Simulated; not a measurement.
# F6KYCs2, a composed functional: a self-consistent calculation at fixed positions

Program: an electronic-structure code (development build), plane waves with its own PAW datasets. The cell is strained, with displaced atoms. It was generated, and needn't be a real material.

## Input

Lengths are in Å, energies in eV and positions fractional. Keys for the starting density, mixing and convergence are left out.

```yaml
crystal:
  lattice:
    - [-0.015881, 4.919997, 4.877691]
    - [4.718221, 0.032096, 4.829714]
    - [4.756384, 4.910183, -0.006066]
  atoms:
    - { symbol: F, position: [0.773696, 0.226879, 0.224706] }
    - { symbol: F, position: [0.225445, 0.777507, 0.226217] }
    - { symbol: F, position: [0.230726, 0.777768, 0.769019] }
    - { symbol: F, position: [0.77045, 0.225888, 0.777307] }
    - { symbol: F, position: [0.225594, 0.22847, 0.768576] }
    - { symbol: F, position: [0.783099, 0.771041, 0.223727] }
    - { symbol: K, position: [0.500996, 0.503015, 0.497185] }
    - { symbol: "Y", position: [0.995204, 0.002054, 0.998144] }
    - { symbol: Cs, position: [0.251865, 0.245901, 0.254866] }
    - { symbol: Cs, position: [0.750902, 0.75824, 0.749989] }
kpoints:
  mp_grid: { grid: [3, 3, 3], shift: [0.5, 0.0, 0.5] }
magnetization:
  spin_polarized: false
scf:
  occupations: { method: fermi_dirac, width: 0.0104 }
  lower_state_search: "off"
hamiltonian:
  pseudopotentials: { kind: paw }
  xc: { exchange: pbe, correlation: lda }
basis:
  ecutwfc: 420
```

## Result

- Free energy: -21843.2654 eV per cell, -2184.3265 eV per atom (its zero depends on the PAW datasets)
- Energy extrapolated to zero smearing: -21843.2654 eV per cell
- Valence electrons: 80
- k-points at the start of the run: 14
- Spin: not polarised

Electrons near each atom are the smooth valence density's integral over a sphere (radii in Å: F 0.96, K 1.40, Y 1.40, Cs 1.40). The spheres may overlap, only waves up to 11 Å⁻¹ are summed, and the values aren't ionic charges.

| Atom | Electrons |
|---|---|
| F 1 | 6.73 |
| F 2 | 6.71 |
| F 3 | 6.73 |
| F 4 | 6.72 |
| F 5 | 6.71 |
| F 6 | 6.73 |
| K 7 | 7.86 |
| Y 8 | 9.06 |
| Cs 9 | 6.68 |
| Cs 10 | 6.68 |

Long-wave Fourier components of the smooth valence density, as its integral over the cell times exp(-iG·r), in electrons:

| h k l | d, Å | Re | Im |
|---|---|---|---|
| 1 0 0 | 5.608 | 7.05 | 0.20 |
| 0 0 1 | 5.594 | 6.67 | 0.03 |
| 1 1 1 | 5.583 | 7.10 | 0.23 |
| 0 1 0 | 5.534 | 7.52 | -0.03 |
| 1 0 1 | 4.899 | 17.0 | 0.68 |
| 1 1 0 | 4.856 | 17.1 | 0.18 |
| 0 1 1 | 4.745 | 17.0 | 0.28 |
| 2 1 1 | 3.464 | 8.74 | -0.07 |
| 0 1 -1 | 3.434 | 8.46 | -0.49 |
| 1 1 2 | 3.416 | 8.40 | 0.28 |
| 1 0 -1 | 3.413 | 8.40 | 1.28 |
| 1 -1 0 | 3.400 | 8.30 | -0.26 |
| 1 2 1 | 3.375 | 8.30 | -0.39 |
| 2 1 2 | 2.951 | -0.35 | 0.37 |

This state isn't known to be the ground state.
